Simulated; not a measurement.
# Te7IRb2Gd2, r2SCAN: a self-consistent calculation at fixed positions

Program: an electronic-structure code (development build), plane waves with its own PAW datasets. The cell is a crystal's, with a point defect. It was generated, and needn't be a real material.

## Input

Lengths are in Å, energies in eV and positions fractional. Keys for the starting density, mixing and convergence are left out.

```yaml
crystal:
  lattice:
    - [6.791976, -0.030988, 0.000258]
    - [-0.030988, 6.814363, -0.088948]
    - [0.000338, -0.116722, 8.887403]
  atoms:
    - { symbol: Te, position: [0.601309, 0.12479, 0.283607] }
    - { symbol: Te, position: [0.403212, 0.609526, 0.300422] }
    - { symbol: I, position: [0.887766, 0.396927, 0.282308] }
    - { symbol: Te, position: [0.090875, 0.890122, 0.296068] }
    - { symbol: Te, position: [0.602928, 0.403909, 0.713023] }
    - { symbol: Te, position: [0.378564, 0.891522, 0.700628] }
    - { symbol: Te, position: [0.869614, 0.12275, 0.705425] }
    - { symbol: Te, position: [0.092083, 0.633478, 0.697436] }
    - { symbol: Rb, position: [0.246387, 0.250371, 0.002086] }
    - { symbol: Rb, position: [0.771962, 0.739861, 0.9941] }
    - { symbol: Gd, position: [0.263893, 0.232291, 0.498267] }
    - { symbol: Gd, position: [0.740831, 0.745153, 0.497844] }
kpoints:
  mp_grid: { grid: [3, 3, 2], shift: [0.0, 0.5, 0.0] }
magnetization:
  spin_polarized: false
scf:
  occupations: { method: fermi_dirac, width: 0.0101 }
  lower_state_search: standard
hamiltonian:
  pseudopotentials: { kind: paw }
  xc: r2scan
total_charge: -2
basis:
  ecutwfc: 500
```

## Result

- Free energy: -81717.7614 eV per cell, -6809.8134 eV per atom (its zero depends on the PAW datasets)
- Energy extrapolated to zero smearing: -81717.7595 eV per cell
- Valence electrons: 185
- k-points at the start of the run: 10
- Spin: not polarised

Electrons near each atom are the smooth valence density's integral over a sphere (radii in Å: Te 1.40, I 1.40, Rb 1.40, Gd 1.40). The spheres may overlap, only waves up to 11 Å⁻¹ are summed, and the values aren't ionic charges.

| Atom | Electrons |
|---|---|
| Te 1 | 14.27 |
| Te 2 | 14.23 |
| I 3 | 15.25 |
| Te 4 | 14.23 |
| Te 5 | 14.28 |
| Te 6 | 14.30 |
| Te 7 | 14.25 |
| Te 8 | 14.29 |
| Rb 9 | 7.49 |
| Rb 10 | 7.50 |
| Gd 11 | 15.91 |
| Gd 12 | 15.94 |

Long-wave Fourier components of the smooth valence density, as its integral over the cell times exp(-iG·r), in electrons:

| h k l | d, Å | Re | Im |
|---|---|---|---|
| 0 0 1 | 8.885 | -49.6 | -1.71 |
| 0 1 0 | 6.812 | -1.13 | 0.63 |
| 1 0 0 | 6.792 | -0.80 | 3.73 |
| 0 1 -1 | 5.476 | 1.32 | -4.61 |
| 1 0 -1 | 5.396 | 1.98 | 2.00 |
| 1 0 1 | 5.396 | 3.49 | 0.90 |
| 0 1 1 | 5.339 | -4.16 | -1.28 |
| 1 -1 0 | 4.832 | 0.61 | -9.71 |
| 1 1 0 | 4.788 | 1.48 | -1.26 |
| 0 0 2 | 4.443 | -45.4 | -1.46 |
| 1 -1 1 | 4.278 | -4.31 | 0.47 |
| 1 1 -1 | 4.248 | 3.87 | -0.33 |
| 1 -1 -1 | 4.212 | -6.27 | 3.56 |
| 1 1 1 | 4.183 | 3.74 | 3.26 |

This state isn't known to be the ground state.
